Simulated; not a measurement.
# KMgF3, r2SCAN: a self-consistent calculation at fixed positions

Program: an electronic-structure code (development build), plane waves with its own PAW datasets. The cell is a slab in vacuum. It was generated, and needn't be a real material.

## Input

Lengths are in Å, energies in eV and positions fractional. Keys for the starting density, mixing and convergence are left out.

```yaml
crystal:
  lattice:
    - [4.009513, 0.0, 0.0]
    - [0.041902, 3.810418, 0.0]
    - [0.0, 0.0, 19.07913518]
  atoms:
    - { symbol: K, position: [0.479239, 0.473389, 0.55448715] }
    - { symbol: Mg, position: [0.038861, 0.022338, 0.45596894] }
    - { symbol: F, position: [0.50987, 0.985083, 0.44551286] }
    - { symbol: F, position: [0.024607, 0.499633, 0.45188102] }
    - { symbol: F, position: [0.965431, 0.964099, 0.54649293] }
kpoints:
  mp_grid: { grid: [5, 5, 1], shift: [0.5, 0.0, 0.0] }
magnetization:
  spin_polarized: false
scf:
  occupations: { method: fermi_dirac }
  lower_state_search: "off"
hamiltonian:
  pseudopotentials: { kind: paw }
  xc: r2scan
efield:
  axis: 3
  dipole_correction: true
basis:
  ecutwfc: 500
```

## Result

- Free energy: -5905.7092 eV per cell, -1181.1418 eV per atom (its zero depends on the PAW datasets)
- Energy extrapolated to zero smearing: -5905.7092 eV per cell
- Valence electrons: 40
- k-points at the start of the run: 13
- Spin: not polarised

Electrons near each atom are the smooth valence density's integral over a sphere (radii in Å: K 1.40, Mg 1.40, F 0.96). The spheres may overlap, only waves up to 11 Å⁻¹ are summed, and the values aren't ionic charges.

| Atom | Electrons |
|---|---|
| K 1 | 7.84 |
| Mg 2 | 10.45 |
| F 3 | 6.77 |
| F 4 | 6.81 |
| F 5 | 6.79 |

Long-wave Fourier components of the smooth valence density, as its integral over the cell times exp(-iG·r), in electrons:

| h k l | d, Å | Re | Im |
|---|---|---|---|
| 0 0 1 | 19.079 | -37.7 | -2.21 |
| 0 0 2 | 9.540 | 31.4 | 4.25 |
| 0 0 3 | 6.360 | -22.1 | -5.94 |
| 0 0 4 | 4.770 | 11.3 | 7.13 |
| 1 0 0 | 4.009 | 7.45 | -1.92 |
| 1 0 1 | 3.924 | -8.14 | -0.17 |
| 1 0 -1 | 3.924 | -6.55 | 3.82 |
| 0 0 5 | 3.816 | -0.76 | -7.69 |
| 0 1 0 | 3.810 | 7.63 | -0.14 |
| 0 1 1 | 3.737 | -7.51 | -2.34 |
| 0 1 -1 | 3.737 | -7.18 | 2.59 |
| 1 0 2 | 3.696 | 8.49 | 2.18 |
| 1 0 -2 | 3.696 | 5.47 | -5.30 |
| 0 1 2 | 3.539 | 6.87 | 4.42 |

This state isn't known to be the ground state.
